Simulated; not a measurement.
# CoC2N2S2, r2SCAN0: a self-consistent calculation at fixed positions

Program: an electronic-structure code (development build), plane waves with its own PAW datasets. The cell is a known structure type with other elements put in, at an estimated volume. It was generated, and needn't be a real material.

## Input

Lengths are in Å, energies in eV and positions fractional. Keys for the starting density, mixing and convergence are left out.

```yaml
crystal:
  lattice:
    - [0.0, 3.693159, 0.0]
    - [5.245628, -1.846579, 0.0]
    - [1.579462, 0.0, -5.879021]
  atoms:
    - { symbol: Co, position: [0.0, 0.0, 0.0] }
    - { symbol: C, position: [0.75861, 0.51722, 0.778] }
    - { symbol: C, position: [0.24139, 0.48278, 0.222] }
    - { symbol: "N", position: [0.85963, 0.71926, 0.82342] }
    - { symbol: "N", position: [0.14037, 0.28074, 0.17658] }
    - { symbol: S, position: [0.6103, 0.2206, 0.7332] }
    - { symbol: S, position: [0.3897, 0.7794, 0.2668] }
kpoints:
  mp_grid: { grid: [4, 2, 2], shift: [0, 0, 0] }
magnetization:
  spin_polarized: false
scf:
  occupations: { method: methfessel_paxton, width: 0.2955 }
hamiltonian:
  pseudopotentials: { kind: paw }
  xc: r2scan0
total_charge: 1
basis:
  ecutwfc: 500
```

## Result

The hybrid ran on the mesh above. Its free energy and density were then corrected to a 5×4×3 mesh, by adding the change that an r2SCAN run showed between the two meshes.

- Free energy: -8214.4127 eV per cell, -1173.4875 eV per atom (its zero depends on the PAW datasets)
- Valence electrons: 46
- k-points at the start of the run: 12
- Spin: not polarised

Electrons near each atom are the smooth valence density's integral over a sphere (radii in Å: Co 1.39, C 1.06, N 1.02, S 1.32). The spheres may overlap, only waves up to 11 Å⁻¹ are summed, and the values aren't ionic charges.

| Atom | Electrons |
|---|---|
| Co 1 | 16.27 |
| C 2 | 4.80 |
| C 3 | 4.80 |
| N 4 | 5.30 |
| N 5 | 5.30 |
| S 6 | 5.51 |
| S 7 | 5.51 |

Long-wave Fourier components of the smooth valence density, as its integral over the cell times exp(-iG·r), in electrons:

| h k l | d, Å | Re | Im |
|---|---|---|---|
| 0 0 1 | 5.879 | 19.5 | 0.00 |
| 0 1 0 | 5.066 | 8.59 | 0.00 |
| 0 1 1 | 4.451 | 12.3 | 0.00 |
| 1 0 0 | 3.470 | 13.4 | 0.00 |
| 1 -1 0 | 3.470 | 13.4 | 0.00 |
| 0 1 -1 | 3.424 | 12.5 | 0.00 |
| 1 0 1 | 3.112 | 2.42 | 0.00 |
| 1 -1 -1 | 3.112 | 2.42 | 0.00 |
| 0 0 2 | 2.939 | -0.28 | 0.00 |
| 0 1 2 | 2.889 | 9.92 | 0.00 |
| 1 0 -1 | 2.878 | 25.8 | 0.00 |
| 1 -1 1 | 2.878 | 25.8 | 0.00 |
| 0 2 1 | 2.583 | 14.4 | 0.00 |
| 0 2 0 | 2.533 | 5.89 | 0.00 |

This state isn't known to be the ground state.
